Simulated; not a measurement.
# H4Ca4I4, r2SCAN: a self-consistent calculation at fixed positions

Program: an electronic-structure code (development build), plane waves with its own PAW datasets. The cell is a crystal's, with a point defect. It was generated, and needn't be a real material. It carries a charge of -2 e.

## Input

Lengths are in Å, energies in eV and positions fractional. Keys for the starting density, mixing and convergence are left out.

```yaml
crystal:
  lattice:
    - [8.309059, 0.337871, 0.038389]
    - [0.168936, 4.214121, 0.023407]
    - [0.042156, 0.051407, 8.883408]
  atoms:
    - { symbol: H, position: [0.995227, 0.460884, 0.139318] }
    - { symbol: Ca, position: [0.488947, 0.48379, 0.12805] }
    - { symbol: Ca, position: [0.286195, 0.023769, 0.854273] }
    - { symbol: Ca, position: [0.725819, 0.012087, 0.853469] }
    - { symbol: H, position: [0.974802, 0.040579, 0.00522] }
    - { symbol: H, position: [0.497254, 0.990584, 0.985917] }
    - { symbol: H, position: [0.279824, 0.478364, 0.982297] }
    - { symbol: Ca, position: [0.770821, 0.557099, 0.997115] }
    - { symbol: I, position: [0.008049, 0.499937, 0.677255] }
    - { symbol: I, position: [0.502828, 0.461535, 0.681053] }
    - { symbol: I, position: [0.25332, 0.013115, 0.322735] }
    - { symbol: I, position: [0.731251, 0.964799, 0.322849] }
kpoints:
  mp_grid: { grid: [2, 4, 2], shift: [0.0, 0.0, 0.0] }
magnetization:
  spin_polarized: false
scf:
  occupations: { method: fermi_dirac }
  lower_state_search: "off"
hamiltonian:
  pseudopotentials: { kind: paw }
  xc: r2scan
total_charge: -2
basis:
  ecutwfc: 500
```

## Result

- Free energy: -37453.3329 eV per cell, -3121.1111 eV per atom (its zero depends on the PAW datasets)
- Energy extrapolated to zero smearing: -37453.2403 eV per cell
- Valence electrons: 114
- k-points at the start of the run: 12
- Spin: not polarised

Electrons near each atom are the smooth valence density's integral over a sphere (radii in Å: H 0.66, Ca 1.40, I 1.40). The spheres may overlap, only waves up to 11 Å⁻¹ are summed, and the values aren't ionic charges.

| Atom | Electrons |
|---|---|
| H 1 | 0.59 |
| Ca 2 | 8.55 |
| Ca 3 | 8.43 |
| Ca 4 | 8.88 |
| H 5 | 0.57 |
| H 6 | 0.68 |
| H 7 | 0.67 |
| Ca 8 | 8.89 |
| I 9 | 15.18 |
| I 10 | 15.23 |
| I 11 | 15.17 |
| I 12 | 15.17 |

Long-wave Fourier components of the smooth valence density, as the integral over the cell of the density times exp(-iG·r), in electrons:

| h k l | d, Å | Re | Im |
|---|---|---|---|
| 0 0 1 | 8.883 | 2.50 | 7.34 |
| 1 0 0 | 8.289 | -12.4 | 7.07 |
| 1 0 1 | 6.087 | -5.80 | 11.6 |
| 1 0 -1 | 6.034 | -5.09 | 3.34 |
| 0 0 2 | 4.441 | -26.5 | 7.13 |
| 0 1 0 | 4.204 | 0.29 | -1.73 |
| 2 0 0 | 4.144 | -10.6 | 0.27 |
| 1 0 2 | 3.929 | 1.92 | 7.55 |
| 1 0 -2 | 3.901 | 3.74 | 5.13 |
| 1 1 0 | 3.877 | -6.03 | -0.86 |
| 0 1 1 | 3.816 | 1.70 | -26.4 |
| 0 1 -1 | 3.784 | -7.51 | 28.1 |
| 2 0 1 | 3.768 | -8.28 | 32.9 |
| 2 0 -1 | 3.743 | -7.03 | -22.3 |

This state isn't known to be the ground state.
